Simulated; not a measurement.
# Mn2O6Sr2, PBE +U: a self-consistent calculation at fixed positions

Program: an electronic-structure code (development build), plane waves with its own PAW datasets. The cell is a known structure type with other elements put in, at an estimated volume. It was generated, and needn't be a real material.

## Input

Lengths are in Å, energies in eV and positions fractional. Keys for the starting density, mixing and convergence are left out.

```yaml
crystal:
  lattice:
    - [0.0, 3.8641043, 3.8641043]
    - [3.8641043, 0.0, 3.8641043]
    - [3.8641043, 3.8641043, 0.0]
  atoms:
    - { symbol: Mn, position: [0.0, 0.0, 0.0], spin: 3.0 }
    - { symbol: Mn, position: [0.5, 0.5, 0.5], spin: 3.0 }
    - { symbol: O, position: [0.75, 0.25, 0.25] }
    - { symbol: O, position: [0.25, 0.75, 0.75] }
    - { symbol: O, position: [0.25, 0.75, 0.25] }
    - { symbol: O, position: [0.75, 0.25, 0.75] }
    - { symbol: O, position: [0.25, 0.25, 0.75] }
    - { symbol: O, position: [0.75, 0.75, 0.25] }
    - { symbol: Sr, position: [0.25, 0.25, 0.25] }
    - { symbol: Sr, position: [0.75, 0.75, 0.75] }
kpoints:
  mp_grid: { grid: [4, 4, 4], shift: [0.0, 0.0, 0.0] }
magnetization:
  spin_polarized: true
scf:
  occupations: { method: fermi_dirac, width: 0.0575 }
  lower_state_search: full
hamiltonian:
  pseudopotentials: { kind: paw }
  xc: pbe
  hubbard:
    projectors: all-electron-ortho-atomic
    sites: [{ species: Mn, l: d, u_eff: 1.76 }]
basis:
  ecutwfc: 420
```

## Result

- Free energy: -18295.8682 eV per cell, -1829.5868 eV per atom (its zero depends on the PAW datasets)
- Energy extrapolated to zero smearing: -18295.8664 eV per cell
- Valence electrons: 86
- k-points at the start of the run: 36 (the crystal's symmetry wasn't imposed)
- Spin: collinear
- Total spin moment of the cell: about 0.0 μB

Electrons near each atom are the smooth valence density's integral over a sphere (radii in Å: Mn 1.40, O 0.95, Sr 1.40). The spheres may overlap, only waves up to 11 Å⁻¹ are summed, and the values aren't ionic charges. The spin moments are the program's own, from other spheres that don't overlap.

| Atom | Electrons | Spin moment, μB |
|---|---|---|
| Mn 1 | 15.46 | -2.45 |
| Mn 2 | 15.46 | 2.45 |
| O 3 | 5.69 | 0.00 |
| O 4 | 5.69 | 0.00 |
| O 5 | 5.69 | 0.00 |
| O 6 | 5.69 | 0.00 |
| O 7 | 5.69 | 0.00 |
| O 8 | 5.69 | 0.00 |
| Sr 9 | 8.06 | 0.00 |
| Sr 10 | 8.06 | 0.00 |

Long-wave Fourier components of the smooth valence density, as its integral over the cell times exp(-iG·r), in electrons:

| h k l | d, Å | Re | Im |
|---|---|---|---|
| 0 1 1 | 3.864 | 21.2 | 0.00 |
| 1 0 1 | 3.864 | 21.2 | 0.00 |
| 1 1 0 | 3.864 | 21.2 | 0.00 |
| 0 1 -1 | 2.732 | 18.9 | 0.00 |
| 1 0 -1 | 2.732 | 18.9 | 0.00 |
| 1 1 2 | 2.732 | 18.9 | 0.00 |
| 1 2 1 | 2.732 | 18.9 | 0.00 |
| 1 -1 0 | 2.732 | 18.9 | 0.00 |
| 2 1 1 | 2.732 | 18.9 | 0.00 |
| 0 0 2 | 2.231 | -10.3 | 0.00 |
| 0 2 0 | 2.231 | -10.3 | 0.00 |
| 2 0 0 | 2.231 | -10.3 | 0.00 |
| 2 2 2 | 2.231 | -10.3 | 0.00 |
| 0 2 2 | 1.932 | 35.7 | 0.00 |

This state isn't known to be the ground state.
